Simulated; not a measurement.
# PdSe2, r2SCAN: a self-consistent calculation at fixed positions

Program: an electronic-structure code (development build), plane waves with its own PAW datasets. The cell is a known structure type with other elements put in, at an estimated volume. It was generated, and needn't be a real material.

## Input

Lengths are in Å, energies in eV and positions fractional. Keys for the starting density, mixing and convergence are left out.

```yaml
crystal:
  lattice:
    - [1.84700022, 3.19909759, 0.0]
    - [-1.84700022, 3.19909759, 0.0]
    - [0.0, 0.0, 5.02170186]
  atoms:
    - { symbol: Pd, position: [0.0, 0.0, 0.0] }
    - { symbol: Se, position: [0.3333, 0.3334, 0.25] }
    - { symbol: Se, position: [0.6667, 0.6666, 0.75] }
kpoints:
  mp_grid: { grid: [6, 6, 4], shift: [0.0, 0.0, 0.5] }
magnetization:
  spin_polarized: false
scf:
  occupations: { method: fermi_dirac }
  lower_state_search: "off"
hamiltonian:
  pseudopotentials: { kind: paw }
  xc: r2scan
basis:
  ecutwfc: 500
```

## Result

- Free energy: -17942.8833 eV per cell, -5980.9611 eV per atom (its zero depends on the PAW datasets)
- Energy extrapolated to zero smearing: -17942.8697 eV per cell
- Valence electrons: 50
- k-points at the start of the run: 42
- Spin: not polarised

Electrons near each atom are the smooth valence density's integral over a sphere (radii in Å: Pd 1.40, Se 1.40). The spheres may overlap, only waves up to 11 Å⁻¹ are summed, and the values aren't ionic charges.

| Atom | Electrons |
|---|---|
| Pd 1 | 17.61 |
| Se 2 | 15.05 |
| Se 3 | 15.05 |

Long-wave Fourier components of the smooth valence density, as the integral over the cell of the density times exp(-iG·r), in electrons:

| h k l | d, Å | Re | Im |
|---|---|---|---|
| 0 0 1 | 5.022 | 15.1 | 0.00 |
| 0 1 0 | 3.199 | 0.89 | 0.00 |
| 1 0 0 | 3.199 | 0.91 | 0.00 |
| 1 1 0 | 3.199 | 0.91 | 0.00 |
| 0 1 1 | 2.698 | -6.89 | 0.00 |
| 0 1 -1 | 2.698 | 28.0 | 0.00 |
| 1 0 1 | 2.698 | -6.89 | 0.00 |
| 1 0 -1 | 2.698 | 28.1 | 0.00 |
| 1 1 1 | 2.698 | 28.1 | 0.00 |
| 1 1 -1 | 2.698 | -6.89 | 0.00 |
| 0 0 2 | 2.511 | -9.23 | 0.00 |
| 0 1 2 | 1.975 | 14.9 | 0.00 |
| 0 1 -2 | 1.975 | 14.9 | 0.00 |
| 1 0 2 | 1.975 | 14.9 | 0.00 |

This state isn't known to be the ground state.
